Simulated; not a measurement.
# Si3Pt9Li3, a composed functional: a self-consistent calculation at fixed positions

Program: an electronic-structure code (development build), plane waves with its own PAW datasets. The cell is a known structure type with other elements put in, at an estimated volume. It was generated, and needn't be a real material.

## Input

Lengths are in Å, energies in eV and positions fractional. Keys for the starting density, mixing and convergence are left out.

```yaml
crystal:
  lattice:
    - [4.878585, 8.449956, 0.0]
    - [-4.878585, 8.449956, 0.0]
    - [0.0, 0.0, 2.924193]
  atoms:
    - { symbol: Si, position: [0.0, 0.0, 0.5] }
    - { symbol: Si, position: [0.3333, 0.3334, 0.0] }
    - { symbol: Si, position: [0.6667, 0.6666, 0.0] }
    - { symbol: Pt, position: [0.5169, 0.3212, 0.5] }
    - { symbol: Pt, position: [0.3212, 0.1619, 0.5] }
    - { symbol: Pt, position: [0.1619, 0.5169, 0.5] }
    - { symbol: Pt, position: [0.8381, 0.6788, 0.5] }
    - { symbol: Pt, position: [0.4831, 0.8381, 0.5] }
    - { symbol: Pt, position: [0.6788, 0.4831, 0.5] }
    - { symbol: Li, position: [0.3314, 0.6686, 0.0] }
    - { symbol: Li, position: [0.6686, 0.0, 0.0] }
    - { symbol: Li, position: [0.0, 0.3314, 0.0] }
    - { symbol: Pt, position: [0.8221, 0.1779, 0.0] }
    - { symbol: Pt, position: [0.1779, 0.0, 0.0] }
    - { symbol: Pt, position: [0.0, 0.8221, 0.0] }
kpoints:
  mp_grid: { grid: [2, 2, 6], shift: [0.0, 0.0, 0.0] }
magnetization:
  spin_polarized: false
scf:
  occupations: { method: fermi_dirac, width: 0.0283 }
  lower_state_search: "off"
hamiltonian:
  pseudopotentials: { kind: paw }
  xc:
    exchange: { pbe: { weight: 1.0, kappa: 1.063, mu: 0.2727 } }
    correlation: { pbe: { weight: 1.0, beta: 0.0437 } }
basis:
  ecutwfc: 420
```

## Result

- Free energy: -116262.2685 eV per cell, -7750.8179 eV per atom (its zero depends on the PAW datasets)
- Energy extrapolated to zero smearing: -116262.2573 eV per cell
- Valence electrons: 183
- k-points at the start of the run: 12
- Spin: not polarised

Electrons near each atom are the smooth valence density's integral over a sphere (radii in Å: Si 1.40, Pt 1.40, Li 1.40). The spheres may overlap, only waves up to 11 Å⁻¹ are summed, and the values aren't ionic charges.

| Atom | Electrons |
|---|---|
| Si 1 | 4.99 |
| Si 2 | 5.02 |
| Si 3 | 5.02 |
| Pt 4 | 17.20 |
| Pt 5 | 17.20 |
| Pt 6 | 17.20 |
| Pt 7 | 17.20 |
| Pt 8 | 17.20 |
| Pt 9 | 17.20 |
| Li 10 | 2.52 |
| Li 11 | 2.52 |
| Li 12 | 2.52 |
| Pt 13 | 17.20 |
| Pt 14 | 17.20 |
| Pt 15 | 17.20 |

Long-wave Fourier components of the smooth valence density, as its integral over the cell times exp(-iG·r), in electrons:

| h k l | d, Å | Re | Im |
|---|---|---|---|
| 0 1 0 | 8.450 | 1.28 | 0.00 |
| 1 0 0 | 8.450 | 1.28 | 0.00 |
| 1 1 0 | 8.450 | 1.28 | 0.00 |
| 1 2 0 | 4.879 | 15.5 | -38.0 |
| 1 -1 0 | 4.879 | 15.5 | -38.0 |
| 2 1 0 | 4.879 | 15.5 | 38.0 |
| 0 2 0 | 4.225 | -5.94 | 0.00 |
| 2 0 0 | 4.225 | -5.95 | 0.00 |
| 2 2 0 | 4.225 | -5.95 | 0.00 |
| 1 3 0 | 3.194 | 4.16 | -1.05 |
| 1 -2 0 | 3.194 | 4.16 | -1.05 |
| 2 3 0 | 3.194 | 4.17 | -1.05 |
| 2 -1 0 | 3.194 | 4.17 | -1.05 |
| 3 1 0 | 3.194 | 4.17 | 1.05 |

This state isn't known to be the ground state.
